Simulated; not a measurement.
# S4GeP, r2SCAN: a self-consistent calculation at fixed positions

Program: an electronic-structure code (development build), plane waves with its own PAW datasets. The cell is a known structure type with other elements put in, at an estimated volume, with no exact symmetry. It was generated, and needn't be a real material.

## Input

Lengths are in Å, energies in eV and positions fractional. Keys for the starting density, mixing and convergence are left out.

```yaml
crystal:
  lattice:
    - [0.09995431, 5.60131345, -0.01212956]
    - [5.37512429, 0.09995431, 0.00062312]
    - [2.73703742, 2.86040412, -4.55061251]
  atoms:
    - { symbol: S, position: [0.365032, 0.431633, 0.740185] }
    - { symbol: S, position: [0.570485, 0.106601, 0.261412] }
    - { symbol: S, position: [0.894416, 0.824266, 0.739365] }
    - { symbol: S, position: [0.179555, 0.642191, 0.248449] }
    - { symbol: Ge, position: [0.985325, 0.996518, 0.00598] }
    - { symbol: P, position: [0.252385, 0.754023, 0.490324] }
kpoints:
  mp_grid: { grid: [4, 4, 4], shift: [0.5, 0.0, 0.0] }
magnetization:
  spin_polarized: false
scf:
  occupations: { method: fermi_dirac }
  lower_state_search: "off"
hamiltonian:
  pseudopotentials: { kind: paw }
  xc: r2scan
basis:
  ecutwfc: 500
```

## Result

- Free energy: -8686.1510 eV per cell, -1447.6918 eV per atom (its zero depends on the PAW datasets)
- Energy extrapolated to zero smearing: -8686.1067 eV per cell
- Valence electrons: 43
- k-points at the start of the run: 32
- Spin: not polarised

Electrons near each atom are the smooth valence density's integral over a sphere (radii in Å: S 1.32, Ge 1.40, P 1.39). The spheres may overlap, only waves up to 11 Å⁻¹ are summed, and the values aren't ionic charges.

| Atom | Electrons |
|---|---|
| S 1 | 5.44 |
| S 2 | 5.48 |
| S 3 | 5.49 |
| S 4 | 5.47 |
| Ge 5 | 12.88 |
| P 6 | 5.79 |

Long-wave Fourier components of the smooth valence density, as its integral over the cell times exp(-iG·r), in electrons:

| h k l | d, Å | Re | Im |
|---|---|---|---|
| 1 0 1 | 4.776 | 10.2 | 6.17 |
| 1 0 0 | 4.758 | 9.98 | -4.67 |
| 0 1 0 | 4.626 | 10.3 | 5.96 |
| 0 1 1 | 4.624 | 10.1 | -5.72 |
| 0 0 1 | 4.545 | 7.56 | -0.56 |
| 1 1 1 | 3.949 | 7.88 | 0.47 |
| 1 -1 0 | 3.808 | 7.76 | 0.68 |
| 1 1 2 | 2.985 | 11.3 | -9.31 |
| 1 1 0 | 2.977 | 11.3 | 10.6 |
| 1 -1 1 | 2.923 | 10.9 | 9.83 |
| 1 -1 -1 | 2.914 | 10.7 | -8.34 |
| 2 0 1 | 2.799 | 2.38 | 1.48 |
| 0 2 1 | 2.686 | 2.94 | 0.07 |
| 1 0 2 | 2.670 | 9.57 | 0.09 |

This state isn't known to be the ground state.
